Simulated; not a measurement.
# P2Ni2, PBE: a self-consistent calculation at fixed positions

Program: an electronic-structure code (development build), plane waves with its own PAW datasets. The cell is a crystal's, with a point defect. It was generated, and needn't be a real material.

## Input

Lengths are in Å, energies in eV and positions fractional. Keys for the starting density, mixing and convergence are left out.

```yaml
crystal:
  lattice:
    - [0.01998, 4.036442, 0.046158]
    - [4.042412, 0.01998, -0.015771]
    - [2.050151, 1.972733, -4.854454]
  atoms:
    - { symbol: P, position: [0.365935, 0.335188, 0.289286] }
    - { symbol: P, position: [0.604651, 0.672001, 0.688506] }
    - { symbol: Ni, position: [0.711398, 0.196866, 0.541451] }
    - { symbol: Ni, position: [0.273074, 0.825187, 0.458767] }
kpoints:
  mp_grid: { grid: [5, 5, 4], shift: [0.5, 0.0, 0.0] }
magnetization:
  spin_polarized: false
scf:
  occupations: { method: fermi_dirac }
  lower_state_search: "off"
hamiltonian:
  pseudopotentials: { kind: paw }
  xc: pbe
basis:
  ecutwfc: 420
```

## Result

- Free energy: -13190.2162 eV per cell, -3297.5540 eV per atom (its zero depends on the PAW datasets)
- Energy extrapolated to zero smearing: -13190.1761 eV per cell
- Valence electrons: 46
- k-points at the start of the run: 51
- Spin: not polarised

Electrons near each atom are the smooth valence density's integral over a sphere (radii in Å: P 1.39, Ni 1.38). The spheres may overlap, only waves up to 11 Å⁻¹ are summed, and the values aren't ionic charges.

| Atom | Electrons |
|---|---|
| P 1 | 5.00 |
| P 2 | 5.04 |
| Ni 3 | 18.06 |
| Ni 4 | 18.20 |

Long-wave Fourier components of the smooth valence density, as its integral over the cell times exp(-iG·r), in electrons:

| h k l | d, Å | Re | Im |
|---|---|---|---|
| 0 0 1 | 4.869 | -32.9 | -0.12 |
| 1 0 0 | 3.759 | -9.47 | -0.62 |
| 0 1 1 | 3.744 | -7.71 | 0.14 |
| 0 1 0 | 3.723 | 9.29 | -0.75 |
| 1 0 1 | 3.698 | -3.96 | -0.43 |
| 1 1 1 | 2.870 | -22.0 | 1.00 |
| 1 -1 0 | 2.842 | -22.8 | -2.72 |
| 1 0 -1 | 2.558 | 13.0 | 0.59 |
| 0 1 2 | 2.541 | -0.75 | 0.43 |
| 0 1 -1 | 2.521 | -13.1 | 0.88 |
| 1 0 2 | 2.501 | 9.88 | 0.86 |
| 1 1 0 | 2.484 | 19.7 | -0.49 |
| 1 -1 -1 | 2.478 | 24.2 | 2.88 |
| 1 1 2 | 2.461 | 23.5 | -0.72 |

This state isn't known to be the ground state.
